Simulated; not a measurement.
# Ba4Sb4Zn2, PBE: a self-consistent calculation at fixed positions

Program: an electronic-structure code (development build), plane waves with its own PAW datasets. The cell matches entry 4315626 of the Crystallography Open Database, at 1.010 times its volume per atom.

## Input

Lengths are in Å, energies in eV and positions fractional. Keys for the starting density, mixing and convergence are left out.

```yaml
crystal:
  lattice:
    - [0.0, 0.0, 6.983855]
    - [7.091026, -3.608431, 3.491928]
    - [7.091026, 3.608431, -3.491928]
  atoms:
    - { symbol: Ba, position: [0.29777, 0.06494, 0.66048] }
    - { symbol: Ba, position: [0.70223, 0.93506, 0.33952] }
    - { symbol: Ba, position: [0.20223, 0.66048, 0.06494] }
    - { symbol: Ba, position: [0.79777, 0.33952, 0.93506] }
    - { symbol: Sb, position: [0.29336, 0.81765, 0.40437] }
    - { symbol: Sb, position: [0.70664, 0.18235, 0.59563] }
    - { symbol: Sb, position: [0.20664, 0.40437, 0.81765] }
    - { symbol: Sb, position: [0.79336, 0.59563, 0.18235] }
    - { symbol: Zn, position: [0.25, 0.5, 0.5] }
    - { symbol: Zn, position: [0.75, 0.5, 0.5] }
kpoints:
  mp_grid: { grid: [4, 3, 3], shift: [0.0, 0.0, 0.0] }
magnetization:
  spin_polarized: false
scf:
  occupations: { method: fermi_dirac }
  lower_state_search: "off"
hamiltonian:
  pseudopotentials: { kind: paw }
  xc: pbe
basis:
  ecutwfc: 420
```

## Result

- Free energy: -56383.1295 eV per cell, -5638.3130 eV per atom (its zero depends on the PAW datasets)
- Energy extrapolated to zero smearing: -56383.1172 eV per cell
- Valence electrons: 124
- k-points at the start of the run: 14
- Spin: not polarised

Electrons near each atom are the smooth valence density's integral over a sphere (radii in Å: Ba 1.40, Sb 1.40, Zn 1.40). The spheres may overlap, only waves up to 11 Å⁻¹ are summed, and the values aren't ionic charges.

| Atom | Electrons |
|---|---|
| Ba 1 | 7.34 |
| Ba 2 | 7.34 |
| Ba 3 | 7.34 |
| Ba 4 | 7.34 |
| Sb 5 | 13.17 |
| Sb 6 | 13.17 |
| Sb 7 | 13.17 |
| Sb 8 | 13.17 |
| Zn 9 | 11.20 |
| Zn 10 | 11.20 |

Long-wave Fourier components of the smooth valence density, as its integral over the cell times exp(-iG·r), in electrons:

| h k l | d, Å | Re | Im |
|---|---|---|---|
| 0 1 1 | 7.091 | 26.9 | 0.00 |
| 0 0 1 | 6.432 | -27.0 | 0.00 |
| 0 1 0 | 6.432 | -27.0 | 0.00 |
| 1 -1 -1 | 4.096 | 22.1 | 0.00 |
| 1 0 -2 | 4.096 | -22.1 | 0.00 |
| 1 1 1 | 4.096 | -22.1 | 0.00 |
| 1 2 0 | 4.096 | 22.1 | 0.00 |
| 0 1 2 | 3.954 | -18.2 | 0.00 |
| 0 2 1 | 3.954 | -18.2 | 0.00 |
| 0 1 -1 | 3.608 | -31.8 | 0.00 |
| 0 2 2 | 3.546 | -36.7 | 0.00 |
| 2 1 -1 | 3.492 | 39.6 | 0.00 |
| 0 0 2 | 3.216 | 13.7 | 0.00 |
| 0 2 0 | 3.216 | 13.7 | 0.00 |

This state isn't known to be the ground state.
